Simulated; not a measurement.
# Li2Ta2O6, revPBE0: a self-consistent calculation at fixed positions

Program: an electronic-structure code (development build), plane waves with its own PAW datasets. The cell is strained, with displaced atoms. It was generated, and needn't be a real material.

## Input

Lengths are in Å, energies in eV and positions fractional. Keys for the starting density, mixing and convergence are left out.

```yaml
crystal:
  lattice:
    - [2.551812, 4.470913, 0.00459]
    - [-2.588606, 4.492156, -0.055068]
    - [0.065445, -3.013669, 4.567344]
  atoms:
    - { symbol: Li, position: [0.282391, 0.275893, 0.842162] }
    - { symbol: Li, position: [0.780691, 0.78123, 0.338826] }
    - { symbol: Ta, position: [0.988831, 0.997228, 0.993695] }
    - { symbol: Ta, position: [0.493613, 0.505669, 0.503257] }
    - { symbol: O, position: [0.124588, 0.35828, 0.210906] }
    - { symbol: O, position: [0.738244, 0.112511, 0.209488] }
    - { symbol: O, position: [0.357967, 0.729852, 0.20364] }
    - { symbol: O, position: [0.212217, 0.869774, 0.703161] }
    - { symbol: O, position: [0.86239, 0.625464, 0.715379] }
    - { symbol: O, position: [0.624917, 0.220917, 0.713832] }
kpoints:
  mp_grid: { grid: [3, 3, 2], shift: [0, 0, 0] }
magnetization:
  spin_polarized: false
scf:
  occupations: { method: fermi_dirac }
hamiltonian:
  pseudopotentials: { kind: paw }
  xc: revpbe0
basis:
  ecutwfc: 420
```

## Result

The hybrid ran on the mesh above. Its free energy and density were then corrected to a 4×4×4 mesh, by adding the change that a revPBE run showed between the two meshes.

- Free energy: -23706.4375 eV per cell, -2370.6438 eV per atom (its zero depends on the PAW datasets)
- Valence electrons: 68
- k-points at the start of the run: 10
- Spin: not polarised

Electrons near each atom are the smooth valence density's integral over a sphere (radii in Å: Li 1.40, Ta 1.40, O 0.95). The spheres may overlap, only waves up to 11 Å⁻¹ are summed, and the values aren't ionic charges.

| Atom | Electrons |
|---|---|
| Li 1 | 3.23 |
| Li 2 | 3.23 |
| Ta 3 | 12.13 |
| Ta 4 | 11.72 |
| O 5 | 5.86 |
| O 6 | 5.89 |
| O 7 | 5.83 |
| O 8 | 5.88 |
| O 9 | 5.88 |
| O 10 | 5.85 |

Long-wave Fourier components of the smooth valence density, as its integral over the cell times exp(-iG·r), in electrons:

| h k l | d, Å | Re | Im |
|---|---|---|---|
| 0 0 1 | 4.549 | 0.34 | 0.54 |
| 1 1 -1 | 4.272 | 0.32 | 0.25 |
| 1 0 0 | 4.243 | 0.97 | 0.28 |
| 0 1 0 | 4.219 | 0.97 | 0.56 |
| 0 1 -1 | 3.787 | 15.9 | -3.65 |
| 1 1 0 | 3.727 | 16.2 | 4.43 |
| 1 0 -1 | 3.699 | 16.2 | -2.48 |
| 1 1 -2 | 2.729 | 10.5 | 3.54 |
| 1 0 1 | 2.725 | 9.37 | -1.91 |
| 0 1 1 | 2.680 | 9.63 | -2.76 |
| 1 2 -1 | 2.592 | 2.54 | 0.30 |
| 2 1 -1 | 2.574 | 1.93 | 0.96 |
| 1 -1 0 | 2.570 | 3.38 | 0.73 |
| 0 1 -2 | 2.357 | -0.96 | 0.42 |

This state isn't known to be the ground state.
